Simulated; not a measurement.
# Pd3Tl3Y3, a composed functional: a self-consistent calculation at fixed positions

Program: an electronic-structure code (development build), plane waves with its own PAW datasets. The cell is strained, with displaced atoms. It was generated, and needn't be a real material.

## Input

Lengths are in Å, energies in eV and positions fractional. Keys for the starting density, mixing and convergence are left out.

```yaml
crystal:
  lattice:
    - [3.872332, 6.652401, 0.009768]
    - [-3.808593, 6.615601, 0.239524]
    - [-0.111231, 0.069679, 3.713497]
  atoms:
    - { symbol: Pd, position: [0.013349, 0.990616, 0.519457] }
    - { symbol: Tl, position: [0.254792, 0.741221, 0.976365] }
    - { symbol: Tl, position: [0.733644, 0.989692, 0.043821] }
    - { symbol: Tl, position: [0.964853, 0.25626, 0.013598] }
    - { symbol: Pd, position: [0.330584, 0.332753, 0.985741] }
    - { symbol: Pd, position: [0.656635, 0.689624, 0.990226] }
    - { symbol: "Y", position: [0.585439, 0.418428, 0.537103] }
    - { symbol: "Y", position: [0.438577, 0.985072, 0.519439] }
    - { symbol: "Y", position: [0.010711, 0.583227, 0.512352] }
kpoints:
  mp_grid: { grid: [2, 2, 3], shift: [0, 0, 0] }
magnetization:
  spin_polarized: false
scf:
  occupations: { method: fermi_dirac }
hamiltonian:
  pseudopotentials: { kind: paw }
  xc:
    exchange: pbe
    correlation: pbe
    exx: { coeff: 0.493, omega: 0.246 }
basis:
  ecutwfc: 420
```

## Result

The hybrid ran on the mesh above. Its free energy and density were then corrected to a 3×3×5 mesh, by adding the change that a PBE run showed between the two meshes.

- Free energy: -66854.3023 eV per cell, -7428.2558 eV per atom (its zero depends on the PAW datasets)
- Valence electrons: 126
- k-points at the start of the run: 8
- Spin: not polarised

Electrons near each atom are the smooth valence density's integral over a sphere (radii in Å: Pd 1.40, Tl 1.40, Y 1.40). The spheres may overlap, only waves up to 11 Å⁻¹ are summed, and the values aren't ionic charges.

| Atom | Electrons |
|---|---|
| Pd 1 | 17.66 |
| Tl 2 | 11.59 |
| Tl 3 | 11.57 |
| Tl 4 | 11.51 |
| Pd 5 | 17.50 |
| Pd 6 | 17.61 |
| Y 7 | 8.79 |
| Y 8 | 8.89 |
| Y 9 | 8.79 |

Long-wave Fourier components of the smooth valence density, as its integral over the cell times exp(-iG·r), in electrons:

| h k l | d, Å | Re | Im |
|---|---|---|---|
| 1 0 0 | 6.672 | 1.62 | 0.94 |
| 1 1 0 | 6.630 | 3.44 | 1.09 |
| 0 1 0 | 6.607 | 5.58 | 3.63 |
| 2 1 0 | 3.849 | 29.7 | -7.68 |
| 1 -1 0 | 3.835 | 20.6 | 8.42 |
| 1 2 0 | 3.811 | 21.1 | 1.02 |
| 0 0 1 | 3.707 | 19.5 | 4.74 |
| 2 0 0 | 3.336 | 5.27 | -2.70 |
| 0 1 1 | 3.335 | -13.8 | -2.50 |
| 2 2 0 | 3.315 | 6.76 | -5.79 |
| 0 2 0 | 3.304 | 0.79 | 5.48 |
| 1 1 1 | 3.289 | -13.1 | 2.42 |
| 1 0 -1 | 3.287 | -18.1 | 2.86 |
| 1 0 1 | 3.196 | -11.2 | 0.39 |

This state isn't known to be the ground state.
